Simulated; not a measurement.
# OsO6Sr2Zn, a composed functional: a self-consistent calculation at fixed positions

Program: an electronic-structure code (development build), plane waves with its own PAW datasets. The cell is a known structure type with other elements put in, then strained and with its atoms displaced. It was generated, and needn't be a real material.

## Input

Lengths are in Å, energies in eV and positions fractional. Keys for the starting density, mixing and convergence are left out.

```yaml
crystal:
  lattice:
    - [-0.047873, 5.522956, -0.040478]
    - [5.559719, -0.047873, 0.077058]
    - [2.700633, 2.766586, -3.866135]
  atoms:
    - { symbol: Os, position: [0.49774, 0.464061, 0.031741] }
    - { symbol: O, position: [0.267466, 0.264877, 0.453602] }
    - { symbol: O, position: [0.7668, 0.745519, 0.513995] }
    - { symbol: O, position: [0.227573, 0.278821, 0.013931] }
    - { symbol: O, position: [0.333792, 0.810414, 0.973483] }
    - { symbol: O, position: [0.786154, 0.711384, 0.994695] }
    - { symbol: O, position: [0.722456, 0.184771, 0.013382] }
    - { symbol: Sr, position: [0.767799, 0.305308, 0.456846] }
    - { symbol: Sr, position: [0.224068, 0.710345, 0.530468] }
    - { symbol: Zn, position: [0.988598, 0.006874, 0.001931] }
kpoints:
  mp_grid: { grid: [4, 4, 5], shift: [0.0, 0.0, 0.0] }
magnetization:
  spin_polarized: false
scf:
  occupations: { method: tetrahedron }
  lower_state_search: "off"
hamiltonian:
  pseudopotentials: { kind: paw }
  xc: { exchange: { b88: 0.42, slater: 0.58 }, correlation: pbe }
basis:
  ecutwfc: 420
```

## Result

- Free energy: -24730.7611 eV per cell, -2473.0761 eV per atom (its zero depends on the PAW datasets)
- Valence electrons: 84
- k-points at the start of the run: 42
- Spin: not polarised

Electrons near each atom are the smooth valence density's integral over a sphere (radii in Å: Os 1.40, O 0.95, Sr 1.40, Zn 1.40). The spheres may overlap, only waves up to 11 Å⁻¹ are summed, and the values aren't ionic charges.

| Atom | Electrons |
|---|---|
| Os 1 | 16.32 |
| O 2 | 5.95 |
| O 3 | 5.66 |
| O 4 | 5.74 |
| O 5 | 5.58 |
| O 6 | 5.72 |
| O 7 | 5.71 |
| Sr 8 | 8.13 |
| Sr 9 | 8.10 |
| Zn 10 | 12.29 |

Long-wave Fourier components of the smooth valence density, as its integral over the cell times exp(-iG·r), in electrons:

| h k l | d, Å | Re | Im |
|---|---|---|---|
| 0 1 0 | 4.580 | -4.48 | -2.70 |
| 1 0 1 | 4.531 | -3.56 | 2.95 |
| 1 0 0 | 4.470 | -1.79 | 1.30 |
| 0 1 1 | 4.461 | -2.41 | -0.87 |
| 1 -1 0 | 3.951 | 17.6 | -1.66 |
| 1 1 1 | 3.884 | 16.6 | -0.62 |
| 0 0 1 | 3.883 | 18.9 | -3.60 |
| 1 -1 1 | 2.812 | 14.9 | -1.36 |
| 0 2 1 | 2.779 | 18.0 | 0.37 |
| 2 0 1 | 2.761 | 17.7 | 2.58 |
| 1 1 0 | 2.759 | 12.8 | 2.30 |
| 1 1 2 | 2.733 | 15.2 | -1.30 |
| 1 -1 -1 | 2.728 | 15.3 | 4.25 |
| 1 -2 0 | 2.401 | -4.22 | 5.60 |

This state isn't known to be the ground state.
